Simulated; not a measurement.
# Te4CdMg2, HSE06: a self-consistent calculation at fixed positions

Program: an electronic-structure code (development build), plane waves with its own PAW datasets. The cell is a known structure type with other elements put in, at an estimated volume. It was generated, and needn't be a real material.

## Input

Lengths are in Å, energies in eV and positions fractional. Keys for the starting density, mixing and convergence are left out.

```yaml
crystal:
  lattice:
    - [0.0, 6.079002, 0.0]
    - [6.079002, 0.0, 0.0]
    - [3.039501, 3.039501, -6.174066]
  atoms:
    - { symbol: Te, position: [0.375, 0.375, 0.75] }
    - { symbol: Te, position: [0.625, 0.125, 0.25] }
    - { symbol: Te, position: [0.875, 0.875, 0.75] }
    - { symbol: Te, position: [0.125, 0.625, 0.25] }
    - { symbol: Cd, position: [0.0, 0.0, 0.0] }
    - { symbol: Mg, position: [0.75, 0.25, 0.5] }
    - { symbol: Mg, position: [0.5, 0.5, 0.0] }
kpoints:
  mp_grid: { grid: [2, 2, 2], shift: [0, 0, 0] }
magnetization:
  spin_polarized: false
scf:
  occupations: { method: gaussian, width: 0.2371 }
hamiltonian:
  pseudopotentials: { kind: paw }
  xc: hse06
basis:
  ecutwfc: 420
```

## Result

The hybrid ran on the mesh above. Its free energy and density were then corrected to a 4×4×3 mesh, by adding the change that a PBE run showed between the two meshes.

- Free energy: -40045.7982 eV per cell, -5720.8283 eV per atom (its zero depends on the PAW datasets)
- Valence electrons: 104
- k-points at the start of the run: 4
- Spin: not polarised

Electrons near each atom are the smooth valence density's integral over a sphere (radii in Å: Te 1.40, Cd 1.40, Mg 1.40). The spheres may overlap, only waves up to 11 Å⁻¹ are summed, and the values aren't ionic charges.

| Atom | Electrons |
|---|---|
| Te 1 | 14.21 |
| Te 2 | 14.21 |
| Te 3 | 14.21 |
| Te 4 | 14.21 |
| Cd 5 | 18.96 |
| Mg 6 | 9.14 |
| Mg 7 | 9.15 |

Long-wave Fourier components of the smooth valence density, as its integral over the cell times exp(-iG·r), in electrons:

| h k l | d, Å | Re | Im |
|---|---|---|---|
| 0 0 1 | 6.174 | 17.9 | 0.00 |
| 0 1 0 | 5.454 | 8.74 | -8.63 |
| 0 1 1 | 5.454 | 8.74 | 8.63 |
| 1 0 0 | 5.454 | 8.74 | 8.63 |
| 1 0 1 | 5.454 | 8.74 | -8.63 |
| 1 1 1 | 4.298 | 16.1 | 0.00 |
| 1 -1 0 | 4.298 | 16.1 | 0.00 |
| 1 1 0 | 3.528 | 29.9 | 42.8 |
| 1 1 2 | 3.528 | 29.9 | -42.8 |
| 1 -1 1 | 3.528 | 29.9 | 42.8 |
| 1 -1 -1 | 3.528 | 29.9 | -42.8 |
| 0 1 2 | 3.408 | 7.04 | -7.42 |
| 0 1 -1 | 3.408 | 7.04 | 7.42 |
| 1 0 2 | 3.408 | 7.04 | 7.42 |

This state isn't known to be the ground state.
